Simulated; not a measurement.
# O6La2Mo, HSE06: a self-consistent calculation at fixed positions

Program: an electronic-structure code (development build), plane waves with its own PAW datasets. The cell matches entry 1539106 of the Crystallography Open Database, at 1.028 times its volume per atom.

## Input

Lengths are in Å, energies in eV and positions fractional. Keys for the starting density, mixing and convergence are left out.

```yaml
crystal:
  lattice:
    - [0.0, 4.127541, 0.0]
    - [4.127541, 0.0, 0.0]
    - [2.063771, 2.063771, -8.070358]
  atoms:
    - { symbol: O, position: [0.31, 0.31, 0.88] }
    - { symbol: O, position: [0.69, 0.19, 0.12] }
    - { symbol: O, position: [0.81, 0.81, 0.88] }
    - { symbol: O, position: [0.19, 0.69, 0.12] }
    - { symbol: O, position: [0.75, 0.25, 0.5] }
    - { symbol: O, position: [0.25, 0.75, 0.5] }
    - { symbol: La, position: [0.174, 0.174, 0.652] }
    - { symbol: La, position: [0.826, 0.826, 0.348] }
    - { symbol: Mo, position: [0.5, 0.5, 0.0] }
kpoints:
  mp_grid: { grid: [3, 3, 1], shift: [0, 0, 0] }
magnetization:
  spin_polarized: false
scf:
  occupations: { method: fermi_dirac, width: 0.0197 }
hamiltonian:
  pseudopotentials: { kind: paw }
  xc: hse06
basis:
  ecutwfc: 420
```

## Result

The hybrid ran on the mesh above. Its free energy and density were then corrected to a 5×5×3 mesh, by adding the change that a PBE run showed between the two meshes.

- Free energy: -20880.7794 eV per cell, -2320.0866 eV per atom (its zero depends on the PAW datasets)
- Valence electrons: 72
- k-points at the start of the run: 4
- Spin: not polarised

Electrons near each atom are the smooth valence density's integral over a sphere (radii in Å: O 0.95, La 1.40, Mo 1.40). The spheres may overlap, only waves up to 11 Å⁻¹ are summed, and the values aren't ionic charges.

| Atom | Electrons |
|---|---|
| O 1 | 5.82 |
| O 2 | 5.82 |
| O 3 | 5.82 |
| O 4 | 5.82 |
| O 5 | 5.74 |
| O 6 | 5.74 |
| La 7 | 8.28 |
| La 8 | 8.28 |
| Mo 9 | 14.59 |

Long-wave Fourier components of the smooth valence density, as its integral over the cell times exp(-iG·r), in electrons:

| h k l | d, Å | Re | Im |
|---|---|---|---|
| 0 0 1 | 8.070 | 7.01 | 0.00 |
| 0 0 2 | 4.035 | 17.6 | 0.00 |
| 0 1 0 | 3.999 | -3.92 | 0.00 |
| 0 1 1 | 3.999 | -3.92 | 0.00 |
| 1 0 0 | 3.999 | -3.92 | 0.00 |
| 1 0 1 | 3.999 | -3.92 | 0.00 |
| 0 1 2 | 3.275 | -17.3 | 0.00 |
| 0 1 -1 | 3.275 | -17.3 | 0.00 |
| 1 0 2 | 3.275 | -17.3 | 0.00 |
| 1 0 -1 | 3.275 | -17.3 | 0.00 |
| 1 1 1 | 2.919 | 5.89 | 0.00 |
| 1 -1 0 | 2.919 | 5.89 | 0.00 |
| 1 1 0 | 2.745 | 11.5 | 11.8 |
| 1 1 2 | 2.745 | 11.5 | -11.8 |

This state isn't known to be the ground state.
